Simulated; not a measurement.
# Fe2I2O6N6, LDA: a self-consistent calculation at fixed positions

Program: an electronic-structure code (development build), plane waves with its own PAW datasets. The cell is a known structure type with other elements put in, at an estimated volume. It was generated, and needn't be a real material.

## Input

Lengths are in Å, energies in eV and positions fractional. Keys for the starting density, mixing and convergence are left out.

```yaml
crystal:
  lattice:
    - [7.66352967, 0.0, 0.0]
    - [-3.83176483, 6.63681266, 0.0]
    - [0.0, 0.0, 6.45597921]
  atoms:
    - { symbol: Fe, position: [0.6667, 0.3333, 0.28987] }
    - { symbol: Fe, position: [0.3334, 0.6667, 0.78987] }
    - { symbol: I, position: [0.6667, 0.3333, 0.6626] }
    - { symbol: I, position: [0.3334, 0.6667, 0.1626] }
    - { symbol: O, position: [0.8637, 0.7274, 0.0581] }
    - { symbol: O, position: [0.1363, 0.8637, 0.5581] }
    - { symbol: O, position: [0.2726, 0.1363, 0.0581] }
    - { symbol: O, position: [0.1363, 0.2726, 0.5581] }
    - { symbol: O, position: [0.8637, 0.1363, 0.0581] }
    - { symbol: O, position: [0.7274, 0.8637, 0.5581] }
    - { symbol: "N", position: [0.7935, 0.5869, 0.1828] }
    - { symbol: "N", position: [0.2066, 0.7935, 0.6828] }
    - { symbol: "N", position: [0.4131, 0.2066, 0.1828] }
    - { symbol: "N", position: [0.2065, 0.4131, 0.6828] }
    - { symbol: "N", position: [0.7934, 0.2065, 0.1828] }
    - { symbol: "N", position: [0.5869, 0.7934, 0.6828] }
kpoints:
  mp_grid: { grid: [3, 3, 3], shift: [0.0, 0.0, 0.0] }
magnetization:
  spin_polarized: false
scf:
  occupations: { method: fermi_dirac, width: 0.0554 }
  lower_state_search: "off"
hamiltonian:
  pseudopotentials: { kind: paw }
  xc: lda
basis:
  ecutwfc: 420
```

## Result

- Free energy: -29110.3074 eV per cell, -1819.3942 eV per atom (its zero depends on the PAW datasets)
- Energy extrapolated to zero smearing: -29110.3051 eV per cell
- Valence electrons: 132
- k-points at the start of the run: 14
- Spin: not polarised

Electrons near each atom are the smooth valence density's integral over a sphere (radii in Å: Fe 1.40, I 1.40, O 0.95, N 1.02). The spheres may overlap, only waves up to 11 Å⁻¹ are summed, and the values aren't ionic charges.

| Atom | Electrons |
|---|---|
| Fe 1 | 16.74 |
| Fe 2 | 16.74 |
| I 3 | 15.13 |
| I 4 | 15.13 |
| O 5 | 5.80 |
| O 6 | 5.80 |
| O 7 | 5.80 |
| O 8 | 5.80 |
| O 9 | 5.80 |
| O 10 | 5.80 |
| N 11 | 5.29 |
| N 12 | 5.29 |
| N 13 | 5.29 |
| N 14 | 5.29 |
| N 15 | 5.29 |
| N 16 | 5.29 |

Long-wave Fourier components of the smooth valence density, as its integral over the cell times exp(-iG·r), in electrons:

| h k l | d, Å | Re | Im |
|---|---|---|---|
| 0 1 0 | 6.637 | -19.6 | 0.00 |
| 1 0 0 | 6.637 | -19.6 | 0.01 |
| 1 -1 0 | 6.637 | -19.6 | 0.01 |
| 0 1 1 | 4.628 | -15.4 | 8.32 |
| 0 1 -1 | 4.628 | 15.4 | 8.32 |
| 1 0 1 | 4.628 | 15.4 | -8.32 |
| 1 0 -1 | 4.628 | -15.4 | -8.32 |
| 1 -1 1 | 4.628 | -15.4 | 8.32 |
| 1 -1 -1 | 4.628 | 15.4 | 8.32 |
| 1 1 0 | 3.832 | 39.9 | -0.02 |
| 1 -2 0 | 3.832 | 39.9 | -0.02 |
| 2 -1 0 | 3.832 | 39.9 | -0.03 |
| 0 2 0 | 3.318 | -42.5 | 0.00 |
| 2 0 0 | 3.318 | -42.5 | 0.01 |

This state isn't known to be the ground state.
